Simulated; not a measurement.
# Nd4Br2, r2SCAN: a self-consistent calculation at fixed positions

Program: an electronic-structure code (development build), plane waves with its own PAW datasets. The cell is disordered. It was generated, and needn't be a real material.

## Input

Lengths are in Å, energies in eV and positions fractional. Keys for the starting density, mixing and convergence are left out.

```yaml
crystal:
  lattice:
    - [5.749177, -0.370836, -0.493041]
    - [0.723492, 5.229437, 0.493083]
    - [-0.631643, 0.378099, 6.311584]
  atoms:
    - { symbol: Nd, position: [0.702136, 0.132417, 0.708452] }
    - { symbol: Nd, position: [0.905476, 0.032828, 0.249599] }
    - { symbol: Br, position: [0.78597, 0.594121, 0.911053] }
    - { symbol: Br, position: [0.409712, 0.109558, 0.293346] }
    - { symbol: Nd, position: [0.150618, 0.453771, 0.560728] }
    - { symbol: Nd, position: [0.284247, 0.826758, 0.939364] }
kpoints:
  mp_grid: { grid: [3, 4, 3], shift: [0.0, 0.5, 0.5] }
magnetization:
  spin_polarized: false
scf:
  occupations: { method: fermi_dirac }
  lower_state_search: standard
hamiltonian:
  pseudopotentials: { kind: paw }
  xc: r2scan
basis:
  ecutwfc: 500
```

## Result

- Free energy: -34958.1259 eV per cell, -5826.3543 eV per atom (its zero depends on the PAW datasets)
- Energy extrapolated to zero smearing: -34957.4905 eV per cell
- Valence electrons: 70
- k-points at the start of the run: 18
- Spin: not polarised

Electrons near each atom are the smooth valence density's integral over a sphere (radii in Å: Nd 1.40, Br 1.40). The spheres may overlap, only waves up to 11 Å⁻¹ are summed, and the values aren't ionic charges.

| Atom | Electrons |
|---|---|
| Nd 1 | 11.70 |
| Nd 2 | 11.66 |
| Br 3 | 6.18 |
| Br 4 | 6.25 |
| Nd 5 | 11.63 |
| Nd 6 | 11.62 |

Long-wave Fourier components of the smooth valence density, as its integral over the cell times exp(-iG·r), in electrons:

| h k l | d, Å | Re | Im |
|---|---|---|---|
| 0 0 1 | 6.169 | 0.29 | 5.72 |
| 1 0 0 | 5.655 | 6.65 | -0.62 |
| 0 1 0 | 5.229 | 12.1 | -4.16 |
| 1 0 -1 | 4.654 | -2.66 | 5.81 |
| 0 1 1 | 4.328 | 5.30 | 4.83 |
| 1 1 0 | 4.030 | 5.23 | 8.18 |
| 1 0 1 | 3.809 | -5.51 | -4.06 |
| 0 1 -1 | 3.719 | 7.03 | 21.7 |
| 1 -1 0 | 3.673 | -12.0 | 7.53 |
| 1 -1 -1 | 3.546 | -0.18 | 2.59 |
| 1 1 -1 | 3.412 | 10.4 | -11.1 |
| 1 1 1 | 3.338 | 6.84 | -13.6 |
| 0 0 2 | 3.084 | -4.02 | 0.86 |
| 1 0 -2 | 2.967 | -1.56 | -11.3 |

This state isn't known to be the ground state.
